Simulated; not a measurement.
# P4Cd2Si2, a composed functional: a self-consistent calculation at fixed positions

Program: an electronic-structure code (development build), plane waves with its own PAW datasets. The cell is a known structure type with other elements put in, at an estimated volume, with no exact symmetry. It was generated, and needn't be a real material.

## Input

Lengths are in Å, energies in eV and positions fractional. Keys for the starting density, mixing and convergence are left out.

```yaml
crystal:
  lattice:
    - [0.00570352, 5.85447024, 0.01673999]
    - [5.81357791, 0.00570352, -0.01557995]
    - [2.92338746, 2.91531755, -5.15063957]
  atoms:
    - { symbol: P, position: [0.356549, 0.345231, 0.755006] }
    - { symbol: P, position: [0.592523, 0.139261, 0.243978] }
    - { symbol: P, position: [0.892395, 0.812487, 0.75791] }
    - { symbol: P, position: [0.153334, 0.64223, 0.24568] }
    - { symbol: Cd, position: [0.509598, 0.49279, 0.022611] }
    - { symbol: Cd, position: [0.230965, 0.723818, 0.501281] }
    - { symbol: Si, position: [0.993534, 0.028685, 0.961629] }
    - { symbol: Si, position: [0.751238, 0.216133, 0.531555] }
kpoints:
  mp_grid: { grid: [4, 4, 4], shift: [0.5, 0.0, 0.0] }
magnetization:
  spin_polarized: false
scf:
  occupations: { method: fermi_dirac }
  lower_state_search: "off"
hamiltonian:
  pseudopotentials: { kind: paw }
  xc:
    exchange: { pbe: { weight: 1.0, kappa: 0.622, mu: 0.1481 } }
    correlation: { pbe: { weight: 1.0, beta: 0.0649 } }
basis:
  ecutwfc: 420
```

## Result

- Free energy: -20598.0615 eV per cell, -2574.7577 eV per atom (its zero depends on the PAW datasets)
- Energy extrapolated to zero smearing: -20598.0526 eV per cell
- Valence electrons: 68
- k-points at the start of the run: 32
- Spin: not polarised

Electrons near each atom are the smooth valence density's integral over a sphere (radii in Å: P 1.39, Cd 1.40, Si 1.40). The spheres may overlap, only waves up to 11 Å⁻¹ are summed, and the values aren't ionic charges.

| Atom | Electrons |
|---|---|
| P 1 | 4.59 |
| P 2 | 4.71 |
| P 3 | 4.83 |
| P 4 | 4.70 |
| Cd 5 | 19.32 |
| Cd 6 | 19.38 |
| Si 7 | 3.17 |
| Si 8 | 2.94 |

Long-wave Fourier components of the smooth valence density, as its integral over the cell times exp(-iG·r), in electrons:

| h k l | d, Å | Re | Im |
|---|---|---|---|
| 0 0 1 | 5.151 | 0.33 | -1.29 |
| 1 0 0 | 5.103 | -12.9 | -14.9 |
| 1 0 1 | 5.077 | -17.1 | 20.2 |
| 0 1 1 | 5.075 | -12.2 | -13.3 |
| 0 1 0 | 5.051 | -17.5 | 13.6 |
| 1 1 1 | 4.129 | 0.46 | -8.41 |
| 1 -1 0 | 4.121 | -0.28 | -2.37 |
| 1 -1 -1 | 3.230 | 29.9 | -8.06 |
| 1 1 0 | 3.222 | 29.0 | 11.7 |
| 1 1 2 | 3.221 | 30.0 | -8.25 |
| 1 -1 1 | 3.206 | 30.4 | 3.57 |
| 1 0 -1 | 2.970 | -13.8 | 10.3 |
| 0 1 2 | 2.964 | -14.1 | 15.5 |
| 1 0 2 | 2.955 | -9.83 | -6.56 |

This state isn't known to be the ground state.
